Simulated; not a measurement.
# Na4Mg2Pb2, r2SCAN: a self-consistent calculation at fixed positions

Program: an electronic-structure code (development build), plane waves with its own PAW datasets. The cell is a known structure type with other elements put in, at an estimated volume, with no exact symmetry. It was generated, and needn't be a real material.

## Input

Lengths are in Å, energies in eV and positions fractional. Keys for the starting density, mixing and convergence are left out.

```yaml
crystal:
  lattice:
    - [5.11246725, 0.00169587, 0.03617237]
    - [-2.55476443, 4.32836735, -0.06184851]
    - [0.07199807, -0.10057901, 10.00945883]
  atoms:
    - { symbol: Na, position: [0.329847, 0.64351, 0.56373] }
    - { symbol: Na, position: [0.641386, 0.360066, 0.092566] }
    - { symbol: Na, position: [0.295298, 0.680138, 0.95445] }
    - { symbol: Na, position: [0.698254, 0.27482, 0.416874] }
    - { symbol: Mg, position: [0.917932, 0.97302, 0.265458] }
    - { symbol: Mg, position: [0.995045, 0.949604, 0.746322] }
    - { symbol: Pb, position: [0.296318, 0.674061, 0.276056] }
    - { symbol: Pb, position: [0.60049, 0.199988, 0.711647] }
kpoints:
  mp_grid: { grid: [4, 4, 2], shift: [0.0, 0.0, 0.0] }
magnetization:
  spin_polarized: false
scf:
  occupations: { method: fermi_dirac, width: 0.0224 }
  lower_state_search: "off"
hamiltonian:
  pseudopotentials: { kind: paw }
  xc: r2scan
basis:
  ecutwfc: 500
```

## Result

- Free energy: -33649.4931 eV per cell, -4206.1866 eV per atom (its zero depends on the PAW datasets)
- Energy extrapolated to zero smearing: -33649.4919 eV per cell
- Valence electrons: 84
- k-points at the start of the run: 20
- Spin: not polarised

Electrons near each atom are the smooth valence density's integral over a sphere (radii in Å: Na 1.40, Mg 1.40, Pb 1.40). The spheres may overlap, only waves up to 11 Å⁻¹ are summed, and the values aren't ionic charges.

| Atom | Electrons |
|---|---|
| Na 1 | 8.35 |
| Na 2 | 8.24 |
| Na 3 | 8.23 |
| Na 4 | 8.38 |
| Mg 5 | 8.87 |
| Mg 6 | 8.84 |
| Pb 7 | 12.26 |
| Pb 8 | 12.21 |

Long-wave Fourier components of the smooth valence density, as the integral over the cell of the density times exp(-iG·r), in electrons:

| h k l | d, Å | Re | Im |
|---|---|---|---|
| 0 0 1 | 10.007 | -6.41 | -3.38 |
| 0 0 2 | 5.004 | -18.3 | -2.12 |
| 1 0 0 | 4.404 | -9.03 | -0.43 |
| 1 -1 0 | 4.400 | -17.1 | 2.69 |
| 0 1 0 | 4.329 | 0.36 | 2.75 |
| 1 -1 1 | 4.062 | 11.5 | -3.79 |
| 1 0 1 | 4.034 | 0.79 | -4.41 |
| 1 0 -1 | 4.028 | 1.05 | -0.24 |
| 0 1 -1 | 4.002 | -8.18 | -4.34 |
| 1 -1 -1 | 3.995 | -3.55 | -5.37 |
| 0 1 1 | 3.944 | 2.79 | 10.7 |
| 1 -1 2 | 3.342 | -18.1 | -0.33 |
| 0 0 3 | 3.336 | 12.8 | -1.20 |
| 1 0 2 | 3.309 | -9.61 | 1.66 |

This state isn't known to be the ground state.
